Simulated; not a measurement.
# Rb4Sn2Sb4, r2SCAN: a self-consistent calculation at fixed positions

Program: an electronic-structure code (development build), plane waves with its own PAW datasets. The cell is a known structure type with other elements put in, then strained and with its atoms displaced. It was generated, and needn't be a real material.

## Input

Lengths are in Å, energies in eV and positions fractional. Keys for the starting density, mixing and convergence are left out.

```yaml
crystal:
  lattice:
    - [0.001769, -0.008481, 6.975577]
    - [7.348415, -3.896953, 3.494369]
    - [7.342062, 3.888265, -3.490641]
  atoms:
    - { symbol: Rb, position: [0.33656, 0.035693, 0.682063] }
    - { symbol: Rb, position: [0.646138, 0.003948, 0.271] }
    - { symbol: Rb, position: [0.194584, 0.631222, 0.045152] }
    - { symbol: Rb, position: [0.846133, 0.311798, 0.006323] }
    - { symbol: Sn, position: [0.277464, 0.494803, 0.503682] }
    - { symbol: Sn, position: [0.713687, 0.525854, 0.50819] }
    - { symbol: Sb, position: [0.361318, 0.762471, 0.455729] }
    - { symbol: Sb, position: [0.755916, 0.182385, 0.582312] }
    - { symbol: Sb, position: [0.187677, 0.414639, 0.756466] }
    - { symbol: Sb, position: [0.823169, 0.566953, 0.229833] }
kpoints:
  mp_grid: { grid: [4, 3, 3], shift: [0.0, 0.0, 0.5] }
magnetization:
  spin_polarized: false
scf:
  occupations: { method: fermi_dirac, width: 0.0212 }
  lower_state_search: "off"
hamiltonian:
  pseudopotentials: { kind: paw }
  xc: r2scan
basis:
  ecutwfc: 500
```

## Result

- Free energy: -51187.2177 eV per cell, -5118.7218 eV per atom (its zero depends on the PAW datasets)
- Energy extrapolated to zero smearing: -51187.2177 eV per cell
- Valence electrons: 124
- k-points at the start of the run: 19
- Spin: not polarised

Electrons near each atom are the smooth valence density's integral over a sphere (radii in Å: Rb 1.40, Sn 1.40, Sb 1.40). The spheres may overlap, only waves up to 11 Å⁻¹ are summed, and the values aren't ionic charges.

| Atom | Electrons |
|---|---|
| Rb 1 | 7.48 |
| Rb 2 | 7.46 |
| Rb 3 | 7.47 |
| Rb 4 | 7.46 |
| Sn 5 | 12.42 |
| Sn 6 | 12.64 |
| Sb 7 | 13.53 |
| Sb 8 | 13.14 |
| Sb 9 | 13.35 |
| Sb 10 | 13.20 |

Long-wave Fourier components of the smooth valence density, as its integral over the cell times exp(-iG·r), in electrons:

| h k l | d, Å | Re | Im |
|---|---|---|---|
| 0 1 1 | 7.345 | 29.9 | -1.26 |
| 0 1 0 | 6.876 | -34.9 | -1.92 |
| 0 0 1 | 6.870 | -36.5 | 1.05 |
| 1 1 0 | 6.303 | 1.31 | -3.79 |
| 1 0 -1 | 6.300 | -2.00 | -1.08 |
| 1 1 -1 | 5.199 | -4.88 | 3.44 |
| 1 0 0 | 5.186 | -3.22 | 1.23 |
| 1 2 0 | 4.246 | 19.4 | 0.34 |
| 1 0 -2 | 4.241 | -19.7 | 2.62 |
| 1 -1 -1 | 4.237 | 14.8 | -10.7 |
| 1 1 1 | 4.236 | -20.9 | 6.04 |
| 0 2 1 | 4.146 | -21.4 | 4.56 |
| 0 1 2 | 4.142 | -23.8 | 5.40 |
| 1 2 1 | 4.009 | -4.91 | 0.79 |

This state isn't known to be the ground state.
